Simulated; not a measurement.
# CdK4P2, a composed functional: a self-consistent calculation at fixed positions

Program: an electronic-structure code (development build), plane waves with its own PAW datasets. The cell is a known structure type with other elements put in, then strained and with its atoms displaced. It was generated, and needn't be a real material.

## Input

Lengths are in Å, energies in eV and positions fractional. Keys for the starting density, mixing and convergence are left out.

```yaml
crystal:
  lattice:
    - [3.001621, 5.582359, -0.088986]
    - [-3.236438, 5.71793, -0.007633]
    - [-3.286972, 1.862843, 10.563965]
  atoms:
    - { symbol: Cd, position: [0.021895, 0.036688, 0.014316] }
    - { symbol: K, position: [0.378299, 0.220319, 0.178827] }
    - { symbol: K, position: [0.624555, 0.796469, 0.831558] }
    - { symbol: P, position: [0.101064, 0.772519, 0.259118] }
    - { symbol: P, position: [0.891923, 0.233241, 0.721989] }
    - { symbol: K, position: [0.20133, 0.592336, 0.641825] }
    - { symbol: K, position: [0.790599, 0.393735, 0.399975] }
kpoints:
  mp_grid: { grid: [4, 4, 2], shift: [0.5, 0.5, 0.0] }
magnetization:
  spin_polarized: false
scf:
  occupations: { method: cold, width: 0.2352 }
  lower_state_search: "off"
hamiltonian:
  pseudopotentials: { kind: paw }
  xc: { exchange: { rpw86: 0.34, pbe: 0.66 }, correlation: pbe }
basis:
  ecutwfc: 420
```

## Result

- Free energy: -15966.8982 eV per cell, -2280.9855 eV per atom (its zero depends on the PAW datasets)
- Energy extrapolated to zero smearing: -15966.8982 eV per cell
- Valence electrons: 66
- k-points at the start of the run: 16
- Spin: not polarised

Electrons near each atom are the smooth valence density's integral over a sphere (radii in Å: Cd 1.40, K 1.40, P 1.39). The spheres may overlap, only waves up to 11 Å⁻¹ are summed, and the values aren't ionic charges.

| Atom | Electrons |
|---|---|
| Cd 1 | 18.59 |
| K 2 | 7.79 |
| K 3 | 7.78 |
| P 4 | 4.09 |
| P 5 | 4.03 |
| K 6 | 7.79 |
| K 7 | 7.79 |

Long-wave Fourier components of the smooth valence density, as its integral over the cell times exp(-iG·r), in electrons:

| h k l | d, Å | Re | Im |
|---|---|---|---|
| 0 0 1 | 10.536 | 13.7 | -0.43 |
| 1 1 0 | 5.575 | 14.8 | -5.25 |
| 0 1 1 | 5.487 | 16.3 | -4.52 |
| 1 1 1 | 5.287 | 8.90 | -6.65 |
| 0 0 2 | 5.268 | 1.79 | -3.72 |
| 1 0 0 | 5.258 | 17.1 | -2.03 |
| 0 1 0 | 5.220 | 9.68 | -4.61 |
| 1 0 -1 | 5.124 | 13.2 | -2.76 |
| 1 1 -1 | 4.633 | 4.25 | -2.81 |
| 0 1 2 | 4.577 | 7.55 | -6.90 |
| 1 0 1 | 4.374 | 4.94 | -4.13 |
| 1 1 2 | 4.174 | 31.9 | -12.7 |
| 1 0 -2 | 4.151 | 34.6 | 5.40 |
| 0 1 -1 | 4.145 | 34.2 | 0.16 |

This state isn't known to be the ground state.
